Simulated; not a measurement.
# S2Au3Cs, PBE: a self-consistent calculation at fixed positions

Program: an electronic-structure code (development build), plane waves with its own PAW datasets. The cell is a known structure type with other elements put in, at an estimated volume, with no exact symmetry. It was generated, and needn't be a real material.

## Input

Lengths are in Å, energies in eV and positions fractional. Keys for the starting density, mixing and convergence are left out.

```yaml
crystal:
  lattice:
    - [6.37583376, 0.12948504, -0.09280137]
    - [-3.07577941, 5.39375055, 0.06318002]
    - [-0.07613538, 0.01589543, 5.24281907]
  atoms:
    - { symbol: S, position: [0.664552, 0.327268, 0.298532] }
    - { symbol: S, position: [0.318168, 0.642025, 0.712282] }
    - { symbol: Au, position: [0.493705, 0.99871, 0.0047] }
    - { symbol: Au, position: [0.995488, 0.49657, 0.011235] }
    - { symbol: Au, position: [0.528194, 0.495916, 0.006867] }
    - { symbol: Cs, position: [0.005352, 0.989432, 0.488169] }
kpoints:
  mp_grid: { grid: [3, 4, 4], shift: [0.5, 0.0, 0.5] }
magnetization:
  spin_polarized: false
scf:
  occupations: { method: fermi_dirac }
  lower_state_search: "off"
hamiltonian:
  pseudopotentials: { kind: paw }
  xc: pbe
basis:
  ecutwfc: 420
```

## Result

- Free energy: -46925.6098 eV per cell, -7820.9350 eV per atom (its zero depends on the PAW datasets)
- Energy extrapolated to zero smearing: -46925.6098 eV per cell
- Valence electrons: 78
- k-points at the start of the run: 24
- Spin: not polarised

Electrons near each atom are the smooth valence density's integral over a sphere (radii in Å: S 1.32, Au 1.40, Cs 1.40). The spheres may overlap, only waves up to 11 Å⁻¹ are summed, and the values aren't ionic charges.

| Atom | Electrons |
|---|---|
| S 1 | 5.54 |
| S 2 | 5.32 |
| Au 3 | 17.82 |
| Au 4 | 17.82 |
| Au 5 | 17.95 |
| Cs 6 | 6.68 |

Long-wave Fourier components of the smooth valence density, as the integral over the cell of the density times exp(-iG·r), in electrons:

| h k l | d, Å | Re | Im |
|---|---|---|---|
| 1 0 0 | 5.602 | -14.3 | 2.23 |
| 0 1 0 | 5.455 | -15.3 | -0.70 |
| 1 -1 0 | 5.405 | -15.0 | -4.29 |
| 0 0 1 | 5.241 | 39.6 | -2.65 |
| 1 0 -1 | 3.870 | -23.6 | 2.32 |
| 1 -1 -1 | 3.817 | -11.5 | -3.44 |
| 0 1 1 | 3.793 | -22.8 | -0.29 |
| 1 0 1 | 3.785 | -11.0 | 2.29 |
| 0 1 -1 | 3.766 | -11.4 | -0.79 |
| 1 -1 1 | 3.711 | -23.1 | -2.04 |
| 1 1 0 | 3.215 | -3.51 | -2.11 |
| 2 -1 0 | 3.185 | -2.51 | 4.64 |
| 1 -2 0 | 3.104 | -3.28 | 1.00 |
| 2 0 0 | 2.801 | 32.2 | -2.76 |

This state isn't known to be the ground state.
